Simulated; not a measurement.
# Gd2Tl6, PBE: a self-consistent calculation at fixed positions

Program: an electronic-structure code (development build), plane waves with its own PAW datasets. The cell matches entry 1523857 of the Crystallography Open Database, at 1.004 times its volume per atom.

## Input

Lengths are in Å, energies in eV and positions fractional. Keys for the starting density, mixing and convergence are left out.

```yaml
crystal:
  lattice:
    - [4.69701277, 0.0, 0.0]
    - [0.0, 4.69701277, 0.0]
    - [0.0, 0.0, 9.39402553]
  atoms:
    - { symbol: Gd, position: [0.0, 0.0, 0.0] }
    - { symbol: Gd, position: [0.0, 0.0, 0.5] }
    - { symbol: Tl, position: [0.0, 0.5, 0.25] }
    - { symbol: Tl, position: [0.0, 0.5, 0.75] }
    - { symbol: Tl, position: [0.5, 0.0, 0.25] }
    - { symbol: Tl, position: [0.5, 0.0, 0.75] }
    - { symbol: Tl, position: [0.5, 0.5, 0.0] }
    - { symbol: Tl, position: [0.5, 0.5, 0.5] }
kpoints:
  mp_grid: { grid: [4, 4, 2], shift: [0.0, 0.0, 0.0] }
magnetization:
  spin_polarized: true
scf:
  occupations: { method: fermi_dirac }
hamiltonian:
  pseudopotentials: { kind: paw }
  xc: pbe
basis:
  ecutwfc: 420
```

## Result

- Free energy: -87331.5716 eV per cell, -10916.4465 eV per atom (its zero depends on the PAW datasets)
- Energy extrapolated to zero smearing: -87331.4807 eV per cell
- Valence electrons: 114
- k-points at the start of the run: 20 (the crystal's symmetry wasn't imposed)
- Spin: collinear
- Total spin moment of the cell: about 0.0 μB

Electrons near each atom are the smooth valence density's integral over a sphere (radii in Å: Gd 1.40, Tl 1.40). The spheres may overlap, only waves up to 11 Å⁻¹ are summed, and the values aren't ionic charges. The spin moments are the program's own, from other spheres that don't overlap.

| Atom | Electrons | Spin moment, μB |
|---|---|---|
| Gd 1 | 15.71 | -6.98 |
| Gd 2 | 15.71 | 6.98 |
| Tl 3 | 11.36 | 0.00 |
| Tl 4 | 11.36 | 0.00 |
| Tl 5 | 11.36 | 0.00 |
| Tl 6 | 11.36 | 0.00 |
| Tl 7 | 11.35 | 0.00 |
| Tl 8 | 11.35 | 0.00 |

Long-wave Fourier components of the smooth valence density, as its integral over the cell times exp(-iG·r), in electrons:

| h k l | d, Å | Re | Im |
|---|---|---|---|
| 0 1 0 | 4.697 | 8.19 | 0.00 |
| 1 0 0 | 4.697 | 8.19 | 0.00 |
| 0 0 2 | 4.697 | 8.18 | 0.00 |
| 1 1 0 | 3.321 | 7.10 | 0.00 |
| 1 -1 0 | 3.321 | 7.10 | 0.00 |
| 0 1 2 | 3.321 | 7.10 | 0.00 |
| 0 1 -2 | 3.321 | 7.10 | 0.00 |
| 1 0 2 | 3.321 | 7.10 | 0.00 |
| 1 0 -2 | 3.321 | 7.10 | 0.00 |
| 1 1 2 | 2.712 | 55.6 | 0.00 |
| 1 1 -2 | 2.712 | 55.6 | 0.00 |
| 1 -1 2 | 2.712 | 55.6 | 0.00 |
| 1 -1 -2 | 2.712 | 55.6 | 0.00 |
| 0 2 0 | 2.349 | 46.2 | 0.00 |

This state isn't known to be the ground state.
